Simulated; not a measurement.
# Ca2F4, a composed functional: a self-consistent calculation at fixed positions

Program: an electronic-structure code (development build), plane waves with its own PAW datasets. The cell is disordered. It was generated, and needn't be a real material.

## Input

Lengths are in Å, energies in eV and positions fractional. Keys for the starting density, mixing and convergence are left out.

```yaml
crystal:
  lattice:
    - [4.896142, 0.131872, -1.068609]
    - [0.26871, 3.34344, -0.443555]
    - [0.017739, 0.078065, 4.79609]
  atoms:
    - { symbol: Ca, position: [0.756834, 0.176195, 0.524723] }
    - { symbol: Ca, position: [0.049504, 0.690838, 0.055104] }
    - { symbol: F, position: [0.488883, 0.304192, 0.058006] }
    - { symbol: F, position: [0.176863, 0.52514, 0.600057] }
    - { symbol: F, position: [0.276902, 0.191206, 0.363911] }
    - { symbol: F, position: [0.478522, 0.635183, 0.801009] }
kpoints:
  mp_grid: { grid: [4, 5, 4], shift: [0.5, 0.0, 0.5] }
magnetization:
  spin_polarized: false
scf:
  occupations: { method: methfessel_paxton, width: 0.0593 }
  lower_state_search: "off"
hamiltonian:
  pseudopotentials: { kind: paw }
  xc: { exchange: b88, correlation: pbe }
basis:
  ecutwfc: 420
```

## Result

- Free energy: -6878.5831 eV per cell, -1146.4305 eV per atom (its zero depends on the PAW datasets)
- Energy extrapolated to zero smearing: -6878.5834 eV per cell
- Valence electrons: 48
- k-points at the start of the run: 40
- Spin: not polarised

Electrons near each atom are the smooth valence density's integral over a sphere (radii in Å: Ca 1.40, F 0.96). The spheres may overlap, only waves up to 11 Å⁻¹ are summed, and the values aren't ionic charges.

| Atom | Electrons |
|---|---|
| Ca 1 | 8.48 |
| Ca 2 | 8.49 |
| F 3 | 6.71 |
| F 4 | 6.78 |
| F 5 | 6.80 |
| F 6 | 6.74 |

Long-wave Fourier components of the smooth valence density, as its integral over the cell times exp(-iG·r), in electrons:

| h k l | d, Å | Re | Im |
|---|---|---|---|
| 1 0 0 | 4.872 | -3.72 | -8.26 |
| 0 0 1 | 4.672 | -1.71 | 1.37 |
| 1 0 -1 | 3.763 | -1.01 | 2.44 |
| 0 1 0 | 3.340 | -8.77 | -5.30 |
| 1 0 1 | 3.082 | -5.86 | -3.12 |
| 1 1 0 | 2.909 | 3.17 | 13.3 |
| 0 1 -1 | 2.841 | 3.50 | 14.8 |
| 1 1 -1 | 2.720 | -0.74 | -3.75 |
| 1 -1 0 | 2.623 | -1.45 | -0.63 |
| 0 1 1 | 2.608 | -10.9 | 2.02 |
| 2 0 0 | 2.436 | 1.25 | -2.79 |
| 2 0 -1 | 2.359 | 17.1 | -2.30 |
| 0 0 2 | 2.336 | 8.03 | -4.42 |
| 1 -1 -1 | 2.323 | 13.9 | -7.05 |

This state isn't known to be the ground state.
